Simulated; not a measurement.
# Sm2Al4Si4, PBE: a self-consistent calculation at fixed positions

Program: an electronic-structure code (development build), plane waves with its own PAW datasets. The cell matches entry 1521448 of the Crystallography Open Database, at 0.971 times its volume per atom.

## Input

Lengths are in Å, energies in eV and positions fractional. Keys for the starting density, mixing and convergence are left out.

```yaml
crystal:
  lattice:
    - [2.08068551, 3.60385426, 0.0]
    - [-2.08068551, 3.60385426, 6.65799556]
    - [4.16137102, 0.0, 6.65799556]
  atoms:
    - { symbol: Sm, position: [0.0, 0.0, 0.0], spin: 5.0 }
    - { symbol: Sm, position: [0.5, 0.5, 0.5], spin: 5.0 }
    - { symbol: Al, position: [0.1791, 0.4876, 0.1542] }
    - { symbol: Al, position: [0.6791, 0.9876, 0.6542] }
    - { symbol: Al, position: [0.3209, 0.0124, 0.3458] }
    - { symbol: Al, position: [0.8209, 0.5124, 0.8458] }
    - { symbol: Si, position: [0.36785, 0.29885, 0.96545] }
    - { symbol: Si, position: [0.86785, 0.79885, 0.46545] }
    - { symbol: Si, position: [0.13215, 0.20115, 0.53455] }
    - { symbol: Si, position: [0.63215, 0.70115, 0.03455] }
kpoints:
  mp_grid: { grid: [5, 3, 3], shift: [0.5, 0.5, 0.5] }
magnetization:
  spin_polarized: true
scf:
  occupations: { method: methfessel_paxton, width: 0.0165 }
hamiltonian:
  pseudopotentials: { kind: paw }
  xc: pbe
basis:
  ecutwfc: 420
```

## Result

- Free energy: -21185.7284 eV per cell, -2118.5728 eV per atom (its zero depends on the PAW datasets)
- Energy extrapolated to zero smearing: -21185.7284 eV per cell
- Valence electrons: 60
- k-points at the start of the run: 23
- Spin: collinear
- Total spin moment of the cell: about 11.5 μB

Electrons near each atom are the smooth valence density's integral over a sphere (radii in Å: Sm 1.40, Al 1.40, Si 1.40). The spheres may overlap, only waves up to 11 Å⁻¹ are summed, and the values aren't ionic charges. The spin moments are the program's own, from other spheres that don't overlap.

| Atom | Electrons | Spin moment, μB |
|---|---|---|
| Sm 1 | 13.81 | 5.51 |
| Sm 2 | 13.81 | 5.51 |
| Al 3 | 2.24 | 0.00 |
| Al 4 | 2.24 | 0.00 |
| Al 5 | 2.24 | 0.00 |
| Al 6 | 2.24 | 0.00 |
| Si 7 | 3.57 | -0.02 |
| Si 8 | 3.57 | -0.02 |
| Si 9 | 3.57 | -0.02 |
| Si 10 | 3.57 | -0.02 |

Long-wave Fourier components of the smooth valence density, as its integral over the cell times exp(-iG·r), in electrons:

| h k l | d, Å | Re | Im |
|---|---|---|---|
| 0 1 1 | 6.658 | 21.0 | 0.00 |
| 1 0 1 | 3.604 | 15.1 | 0.00 |
| 1 1 0 | 3.604 | 15.1 | 0.00 |
| 0 1 -1 | 3.604 | 15.1 | 0.00 |
| 0 2 2 | 3.329 | 12.8 | 0.00 |
| 1 1 2 | 3.169 | 16.5 | 0.00 |
| 1 2 1 | 3.169 | 22.2 | 0.00 |
| 1 0 -1 | 3.169 | 16.5 | 0.00 |
| 1 -1 0 | 3.169 | 22.2 | 0.00 |
| 0 0 2 | 3.169 | 22.2 | 0.00 |
| 0 2 0 | 3.169 | 16.5 | 0.00 |
| 1 2 3 | 2.445 | 14.9 | 0.00 |
| 1 3 2 | 2.445 | 14.9 | 0.00 |
| 1 -2 -1 | 2.445 | 14.9 | 0.00 |

This state isn't known to be the ground state. An open f shell has many self-consistent states, and a run often ends in a higher one.
